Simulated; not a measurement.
# BiGa2Tl, a composed functional: a self-consistent calculation at fixed positions

Program: an electronic-structure code (development build), plane waves with its own PAW datasets. The cell is a known structure type with other elements put in, at an estimated volume. It was generated, and needn't be a real material.

## Input

Lengths are in Å, energies in eV and positions fractional. Keys for the starting density, mixing and convergence are left out.

```yaml
crystal:
  lattice:
    - [1.150532, -3.973113, 0.0]
    - [1.150532, -1.819971, -3.53176]
    - [7.435372, 0.0, 0.0]
  atoms:
    - { symbol: Bi, position: [0.5, 0.5, 0.5] }
    - { symbol: Ga, position: [0.75, 0.75, 0.75] }
    - { symbol: Ga, position: [0.25, 0.25, 0.25] }
    - { symbol: Tl, position: [0.0, 0.0, 0.0] }
kpoints:
  mp_grid: { grid: [5, 5, 3], shift: [0.5, 0.5, 0.0] }
magnetization:
  spin_polarized: false
scf:
  occupations: { method: fermi_dirac, width: 0.0573 }
  lower_state_search: "off"
hamiltonian:
  pseudopotentials: { kind: paw }
  xc:
    exchange: { pbe: { weight: 1.0, kappa: 0.601, mu: 0.1602 } }
    correlation: { pbe: { weight: 1.0, beta: 0.0494 } }
basis:
  ecutwfc: 420
```

## Result

- Free energy: -31167.2803 eV per cell, -7791.8201 eV per atom (its zero depends on the PAW datasets)
- Energy extrapolated to zero smearing: -31167.2687 eV per cell
- Valence electrons: 54
- k-points at the start of the run: 24
- Spin: not polarised

Electrons near each atom are the smooth valence density's integral over a sphere (radii in Å: Bi 1.40, Ga 1.40, Tl 1.40). The spheres may overlap, only waves up to 11 Å⁻¹ are summed, and the values aren't ionic charges.

| Atom | Electrons |
|---|---|
| Bi 1 | 12.86 |
| Ga 2 | 11.84 |
| Ga 3 | 11.84 |
| Tl 4 | 11.29 |

Long-wave Fourier components of the smooth valence density, as its integral over the cell times exp(-iG·r), in electrons:

| h k l | d, Å | Re | Im |
|---|---|---|---|
| 0 0 1 | 7.041 | -1.73 | 0.00 |
| 0 1 0 | 3.532 | -1.19 | 0.00 |
| 1 1 1 | 3.532 | -1.16 | 0.00 |
| 1 0 0 | 3.532 | -1.19 | 0.00 |
| 0 0 2 | 3.521 | -2.36 | 0.00 |
| 0 1 1 | 3.392 | -2.60 | 0.00 |
| 1 0 1 | 3.392 | -2.60 | 0.00 |
| 1 1 0 | 3.392 | -2.58 | 0.00 |
| 0 1 -1 | 2.965 | 32.5 | 0.00 |
| 1 0 -1 | 2.965 | 32.5 | 0.00 |
| 1 1 2 | 2.965 | 32.5 | 0.00 |
| 0 1 2 | 2.732 | -0.91 | 0.00 |
| 1 0 2 | 2.732 | -0.91 | 0.00 |
| 1 1 -1 | 2.732 | -0.90 | 0.00 |

This state isn't known to be the ground state.
